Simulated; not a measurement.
# Cs2Y2Cd2P6, a composed functional: a self-consistent calculation at fixed positions

Program: an electronic-structure code (development build), plane waves with its own PAW datasets. The cell is a known structure type with other elements put in, at an estimated volume. It was generated, and needn't be a real material.

## Input

Lengths are in Å, energies in eV and positions fractional. Keys for the starting density, mixing and convergence are left out.

```yaml
crystal:
  lattice:
    - [4.014187, 0.0, 0.0]
    - [2.007094, -7.490731, 0.0]
    - [0.0, 0.0, -10.478122]
  atoms:
    - { symbol: Cs, position: [0.74239, 0.51522, 0.75] }
    - { symbol: Cs, position: [0.25761, 0.48478, 0.25] }
    - { symbol: "Y", position: [0.0, 0.0, 0.0] }
    - { symbol: "Y", position: [0.0, 0.0, 0.5] }
    - { symbol: Cd, position: [0.45766, 0.08468, 0.75] }
    - { symbol: Cd, position: [0.54234, 0.91532, 0.25] }
    - { symbol: P, position: [0.37962, 0.24076, 0.95493] }
    - { symbol: P, position: [0.62038, 0.75924, 0.45493] }
    - { symbol: P, position: [0.62038, 0.75924, 0.04507] }
    - { symbol: P, position: [0.37962, 0.24076, 0.54507] }
    - { symbol: P, position: [0.05921, 0.88158, 0.75] }
    - { symbol: P, position: [0.94079, 0.11842, 0.25] }
kpoints:
  mp_grid: { grid: [5, 3, 2], shift: [0.5, 0.0, 0.5] }
magnetization:
  spin_polarized: false
scf:
  occupations: { method: fermi_dirac, width: 0.0325 }
  lower_state_search: "off"
hamiltonian:
  pseudopotentials: { kind: paw }
  xc: { exchange: r2scan, correlation: pbe }
basis:
  ecutwfc: 500
```

## Result

- Free energy: -40184.4806 eV per cell, -3348.7067 eV per atom (its zero depends on the PAW datasets)
- Energy extrapolated to zero smearing: -40184.4675 eV per cell
- Valence electrons: 110
- k-points at the start of the run: 8
- Spin: not polarised

Electrons near each atom are the smooth valence density's integral over a sphere (radii in Å: Cs 1.40, Y 1.40, Cd 1.40, P 1.39). The spheres may overlap, only waves up to 11 Å⁻¹ are summed, and the values aren't ionic charges.

| Atom | Electrons |
|---|---|
| Cs 1 | 6.72 |
| Cs 2 | 6.72 |
| Y 3 | 8.99 |
| Y 4 | 8.99 |
| Cd 5 | 19.04 |
| Cd 6 | 19.04 |
| P 7 | 4.41 |
| P 8 | 4.41 |
| P 9 | 4.41 |
| P 10 | 4.41 |
| P 11 | 4.52 |
| P 12 | 4.52 |

Long-wave Fourier components of the smooth valence density, as its integral over the cell times exp(-iG·r), in electrons:

| h k l | d, Å | Re | Im |
|---|---|---|---|
| 0 1 0 | 7.491 | 43.6 | 0.00 |
| 0 1 1 | 6.094 | 15.9 | 0.00 |
| 0 1 -1 | 6.094 | -15.9 | 0.00 |
| 0 0 2 | 5.239 | -24.9 | 0.00 |
| 0 1 2 | 4.293 | -7.26 | 0.00 |
| 0 1 -2 | 4.293 | -7.26 | 0.00 |
| 1 0 0 | 3.877 | -19.8 | 0.00 |
| 1 1 0 | 3.877 | -19.8 | 0.00 |
| 0 2 0 | 3.745 | 26.2 | 0.00 |
| 1 0 1 | 3.636 | 3.43 | 0.00 |
| 1 0 -1 | 3.636 | -3.43 | 0.00 |
| 1 1 1 | 3.636 | -3.43 | 0.00 |
| 1 1 -1 | 3.636 | 3.43 | 0.00 |
| 0 2 1 | 3.527 | 22.8 | 0.00 |

This state isn't known to be the ground state.
